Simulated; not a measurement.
# Te6Rb2HfAg2, r2SCAN: a self-consistent calculation at fixed positions

Program: an electronic-structure code (development build), plane waves with its own PAW datasets. The cell is a crystal's, with a point defect. It was generated, and needn't be a real material.

## Input

Lengths are in Å, energies in eV and positions fractional. Keys for the starting density, mixing and convergence are left out.

```yaml
crystal:
  lattice:
    - [8.644856, -0.004911, 0.026798]
    - [-0.002302, 4.084543, 0.007377]
    - [-3.794474, 0.01987, 9.804658]
  atoms:
    - { symbol: Te, position: [0.10115, 0.748004, 0.853385] }
    - { symbol: Te, position: [0.898156, 0.237858, 0.136693] }
    - { symbol: Rb, position: [0.734546, 0.212639, 0.700774] }
    - { symbol: Rb, position: [0.257288, 0.747268, 0.288615] }
    - { symbol: Te, position: [0.469283, 0.214851, 0.130886] }
    - { symbol: Te, position: [0.539139, 0.688833, 0.86058] }
    - { symbol: Hf, position: [0.679102, 0.742439, 0.16486] }
    - { symbol: Te, position: [0.7558, 0.762447, 0.427156] }
    - { symbol: Te, position: [0.286092, 0.229882, 0.580948] }
    - { symbol: Ag, position: [0.048237, 0.694682, 0.595824] }
    - { symbol: Ag, position: [0.939832, 0.240848, 0.389539] }
kpoints:
  mp_grid: { grid: [3, 5, 2], shift: [0.0, 0.5, 0.5] }
magnetization:
  spin_polarized: false
scf:
  occupations: { method: fermi_dirac, width: 0.0166 }
  lower_state_search: "off"
hamiltonian:
  pseudopotentials: { kind: paw }
  xc: r2scan
basis:
  ecutwfc: 500
```

## Result

- Free energy: -79469.7449 eV per cell, -7224.5223 eV per atom (its zero depends on the PAW datasets)
- Energy extrapolated to zero smearing: -79469.7421 eV per cell
- Valence electrons: 178
- k-points at the start of the run: 15
- Spin: not polarised

Electrons near each atom are the smooth valence density's integral over a sphere (radii in Å: Te 1.40, Rb 1.40, Hf 1.40, Ag 1.40). The spheres may overlap, only waves up to 11 Å⁻¹ are summed, and the values aren't ionic charges.

| Atom | Electrons |
|---|---|
| Te 1 | 13.99 |
| Te 2 | 14.27 |
| Rb 3 | 7.50 |
| Rb 4 | 7.48 |
| Te 5 | 14.33 |
| Te 6 | 13.98 |
| Hf 7 | 24.12 |
| Te 8 | 14.40 |
| Te 9 | 14.04 |
| Ag 10 | 18.24 |
| Ag 11 | 18.27 |

Long-wave Fourier components of the smooth valence density, as its integral over the cell times exp(-iG·r), in electrons:

| h k l | d, Å | Re | Im |
|---|---|---|---|
| 0 0 1 | 9.816 | -8.51 | -20.9 |
| 1 0 0 | 8.072 | 14.2 | 24.2 |
| 1 0 -1 | 7.741 | -66.3 | 4.21 |
| 1 0 1 | 5.363 | 0.36 | 15.0 |
| 1 0 -2 | 5.078 | 9.02 | -19.9 |
| 0 0 2 | 4.908 | -6.70 | -20.4 |
| 2 0 -1 | 4.316 | -6.14 | -25.9 |
| 0 1 0 | 4.085 | -2.65 | 19.1 |
| 2 0 0 | 4.036 | 5.07 | -9.71 |
| 2 0 -2 | 3.870 | 2.98 | 2.09 |
| 0 1 1 | 3.776 | -12.9 | 1.84 |
| 0 1 -1 | 3.766 | 13.0 | 15.3 |
| 1 0 2 | 3.653 | 11.8 | 3.15 |
| 1 1 0 | 3.645 | -12.9 | -4.13 |

This state isn't known to be the ground state.
